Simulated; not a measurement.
# LuB2Co3, PBE: a self-consistent calculation at fixed positions

Program: an electronic-structure code (development build), plane waves with its own PAW datasets. The cell is a known structure type with other elements put in, at an estimated volume. It was generated, and needn't be a real material.

## Input

Lengths are in Å, energies in eV and positions fractional. Keys for the starting density, mixing and convergence are left out.

```yaml
crystal:
  lattice:
    - [2.455452, 4.252966, 0.0]
    - [-2.455452, 4.252966, 0.0]
    - [0.0, 0.0, 2.970551]
  atoms:
    - { symbol: Lu, position: [0.0, 0.0, 0.0] }
    - { symbol: B, position: [0.3333, 0.3334, 0.0] }
    - { symbol: B, position: [0.6666, 0.6667, 0.0] }
    - { symbol: Co, position: [0.5, 0.5, 0.5] }
    - { symbol: Co, position: [0.5, 0.0, 0.5] }
    - { symbol: Co, position: [0.0, 0.5, 0.5] }
kpoints:
  mp_grid: { grid: [4, 4, 6], shift: [0.0, 0.0, 0.0] }
magnetization:
  spin_polarized: false
scf:
  occupations: { method: fermi_dirac }
  lower_state_search: "off"
hamiltonian:
  pseudopotentials: { kind: paw }
  xc: pbe
basis:
  ecutwfc: 420
```

## Result

- Free energy: -30425.8863 eV per cell, -5070.9811 eV per atom (its zero depends on the PAW datasets)
- Energy extrapolated to zero smearing: -30425.8322 eV per cell
- Valence electrons: 82
- k-points at the start of the run: 28
- Spin: not polarised

Electrons near each atom are the smooth valence density's integral over a sphere (radii in Å: Lu 1.40, B 1.15, Co 1.39). The spheres may overlap, only waves up to 11 Å⁻¹ are summed, and the values aren't ionic charges.

| Atom | Electrons |
|---|---|
| Lu 1 | 23.00 |
| B 2 | 3.17 |
| B 3 | 3.17 |
| Co 4 | 17.57 |
| Co 5 | 17.57 |
| Co 6 | 17.57 |

Long-wave Fourier components of the smooth valence density, as its integral over the cell times exp(-iG·r), in electrons:

| h k l | d, Å | Re | Im |
|---|---|---|---|
| 0 1 0 | 4.253 | 3.76 | 0.00 |
| 1 0 0 | 4.253 | 3.76 | 0.00 |
| 1 1 0 | 4.253 | 3.76 | 0.00 |
| 0 0 1 | 2.971 | -17.8 | 0.00 |
| 1 -1 0 | 2.455 | 5.60 | 0.00 |
| 1 2 0 | 2.455 | 5.60 | 0.00 |
| 2 1 0 | 2.455 | 5.60 | 0.00 |
| 0 1 1 | 2.435 | 25.1 | 0.00 |
| 0 1 -1 | 2.435 | 25.1 | 0.00 |
| 1 0 1 | 2.435 | 25.1 | 0.00 |
| 1 0 -1 | 2.435 | 25.1 | 0.00 |
| 1 1 1 | 2.435 | 25.1 | 0.00 |
| 1 1 -1 | 2.435 | 25.1 | 0.00 |
| 0 2 0 | 2.127 | 42.7 | 0.00 |

This state isn't known to be the ground state.
